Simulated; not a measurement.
# Sc4Ru4Rb3H3, r2SCAN: a self-consistent calculation at fixed positions

Program: an electronic-structure code (development build), plane waves with its own PAW datasets. The cell is a stack of two films. It was generated, and needn't be a real material.

## Input

Lengths are in Å, energies in eV and positions fractional. Keys for the starting density, mixing and convergence are left out.

```yaml
crystal:
  lattice:
    - [4.439997, -0.013226, 0.023113]
    - [0.01123, -3.778477, -0.006087]
    - [0.098366, 0.03051, 18.840025]
  atoms:
    - { symbol: Sc, position: [0.438279, 0.542981, 0.052989] }
    - { symbol: Sc, position: [0.987116, 0.547645, 0.150076] }
    - { symbol: Sc, position: [0.41629, 0.541532, 0.269748] }
    - { symbol: Sc, position: [0.959172, 0.57325, 0.389423] }
    - { symbol: Ru, position: [0.872729, 0.044755, 0.062019] }
    - { symbol: Ru, position: [0.363705, 0.072428, 0.144938] }
    - { symbol: Ru, position: [0.014696, 0.069148, 0.271137] }
    - { symbol: Ru, position: [0.477322, 0.057125, 0.380914] }
    - { symbol: Rb, position: [0.699784, 0.470859, 0.53846] }
    - { symbol: Rb, position: [0.243681, 0.951584, 0.714766] }
    - { symbol: Rb, position: [0.73187, 0.379206, 0.887166] }
    - { symbol: H, position: [0.202376, 0.955276, 0.534731] }
    - { symbol: H, position: [0.683932, 0.395801, 0.708762] }
    - { symbol: H, position: [0.179147, 0.9506, 0.891603] }
kpoints:
  mp_grid: { grid: [4, 5, 1], shift: [0.0, 0.5, 0.0] }
magnetization:
  spin_polarized: false
scf:
  occupations: { method: fermi_dirac }
  lower_state_search: "off"
hamiltonian:
  pseudopotentials: { kind: paw }
  xc: r2scan
basis:
  ecutwfc: 500
```

## Result

- Free energy: -42005.4756 eV per cell, -3000.3911 eV per atom (its zero depends on the PAW datasets)
- Energy extrapolated to zero smearing: -42005.3226 eV per cell
- Valence electrons: 138
- k-points at the start of the run: 11
- Spin: not polarised

Electrons near each atom are the smooth valence density's integral over a sphere (radii in Å: Sc 1.40, Ru 1.40, Rb 1.40, H 0.66). The spheres may overlap, only waves up to 11 Å⁻¹ are summed, and the values aren't ionic charges.

| Atom | Electrons |
|---|---|
| Sc 1 | 9.78 |
| Sc 2 | 10.04 |
| Sc 3 | 9.70 |
| Sc 4 | 9.47 |
| Ru 5 | 15.25 |
| Ru 6 | 15.39 |
| Ru 7 | 15.11 |
| Ru 8 | 14.99 |
| Rb 9 | 7.49 |
| Rb 10 | 7.46 |
| Rb 11 | 7.48 |
| H 12 | 0.58 |
| H 13 | 0.61 |
| H 14 | 0.59 |

Long-wave Fourier components of the smooth valence density, as its integral over the cell times exp(-iG·r), in electrons:

| h k l | d, Å | Re | Im |
|---|---|---|---|
| 0 0 1 | 18.839 | 13.3 | -56.6 |
| 0 0 2 | 9.420 | -8.40 | -8.90 |
| 0 0 3 | 6.280 | 5.77 | -21.0 |
| 0 0 4 | 4.710 | -16.6 | -13.7 |
| 1 0 0 | 4.440 | 0.05 | -3.14 |
| 1 0 1 | 4.332 | -4.72 | -2.94 |
| 1 0 -1 | 4.311 | 13.6 | 4.28 |
| 1 0 2 | 4.032 | -13.3 | 16.2 |
| 1 0 -2 | 4.000 | 1.52 | 23.5 |
| 0 1 0 | 3.778 | 11.6 | -10.9 |
| 0 0 5 | 3.768 | -15.9 | 0.76 |
| 0 1 -1 | 3.707 | 8.27 | 5.19 |
| 0 1 1 | 3.702 | -1.64 | -13.3 |
| 1 0 3 | 3.643 | -4.03 | 4.97 |

This state isn't known to be the ground state.
